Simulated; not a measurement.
# Ce2MnN3, r2SCAN +U: a self-consistent calculation at fixed positions

Program: an electronic-structure code (development build), plane waves with its own PAW datasets. The cell is a slab in vacuum. It was generated, and needn't be a real material.

## Input

Lengths are in Å, energies in eV and positions fractional. Keys for the starting density, mixing and convergence are left out.

```yaml
crystal:
  lattice:
    - [3.427463, 0.0, 0.0]
    - [-1.642842, -6.55879, 0.0]
    - [0.0, 0.0, 15.036326]
  atoms:
    - { symbol: Ce, position: [0.60989, 0.31203, 0.078818] }
    - { symbol: Ce, position: [0.381026, 0.788081, 0.136335] }
    - { symbol: Mn, position: [0.078179, 0.153598, 0.220799] }
    - { symbol: "N", position: [0.056624, 0.051427, 0.114825] }
    - { symbol: "N", position: [0.804039, 0.677243, 0.011448] }
    - { symbol: "N", position: [0.250093, 0.430098, 0.198661] }
kpoints:
  mp_grid: { grid: [5, 3, 1], shift: [0.5, 0.5, 0.0] }
magnetization:
  spin_polarized: false
scf:
  occupations: { method: cold, width: 0.0675 }
hamiltonian:
  pseudopotentials: { kind: paw }
  xc: r2scan
  hubbard:
    projectors: all-electron-ortho-atomic
    sites:
      - { species: Ce, l: f, u_eff: 3.12 }
      - { species: Mn, l: d, u_eff: 3.27 }
basis:
  ecutwfc: 500
```

## Result

- Free energy: -18230.4611 eV per cell, -3038.4102 eV per atom (its zero depends on the PAW datasets)
- Energy extrapolated to zero smearing: -18230.4611 eV per cell
- Valence electrons: 54
- k-points at the start of the run: 8
- Spin: not polarised

Electrons near each atom are the smooth valence density's integral over a sphere (radii in Å: Ce 1.40, Mn 1.40, N 1.02). The spheres may overlap, only waves up to 11 Å⁻¹ are summed, and the values aren't ionic charges.

| Atom | Electrons |
|---|---|
| Ce 1 | 9.36 |
| Ce 2 | 9.30 |
| Mn 3 | 15.21 |
| N 4 | 5.06 |
| N 5 | 4.46 |
| N 6 | 4.78 |

Eigenvalues of the Hubbard occupation matrices (for one spin):

- Ce 1 4f: 0.01 0.02 0.04 0.04 0.06 0.07 0.22
- Ce 2 4f: 0.01 0.02 0.02 0.03 0.04 0.04 0.30
- Mn 3 3d: 0.14 0.21 0.70 0.84 0.94

Long-wave Fourier components of the smooth valence density, as its integral over the cell times exp(-iG·r), in electrons:

| h k l | d, Å | Re | Im |
|---|---|---|---|
| 0 0 1 | 15.036 | 30.5 | -36.8 |
| 0 0 2 | 7.518 | -7.47 | -31.6 |
| 0 1 0 | 6.559 | 4.33 | -9.76 |
| 0 1 1 | 6.012 | -11.2 | -7.07 |
| 0 1 -1 | 6.012 | 10.6 | 5.27 |
| 0 0 3 | 5.012 | -14.9 | -3.67 |
| 0 1 2 | 4.942 | -11.4 | 6.77 |
| 0 1 -2 | 4.942 | -2.44 | 13.8 |
| 0 1 3 | 3.982 | 0.21 | 7.76 |
| 0 1 -3 | 3.982 | -12.5 | 2.89 |
| 0 0 4 | 3.759 | 1.03 | 5.64 |
| 1 0 0 | 3.325 | 6.34 | -6.93 |
| 1 -1 0 | 3.307 | 11.7 | 3.31 |
| 0 2 0 | 3.279 | -8.67 | -6.54 |

This state isn't known to be the ground state.
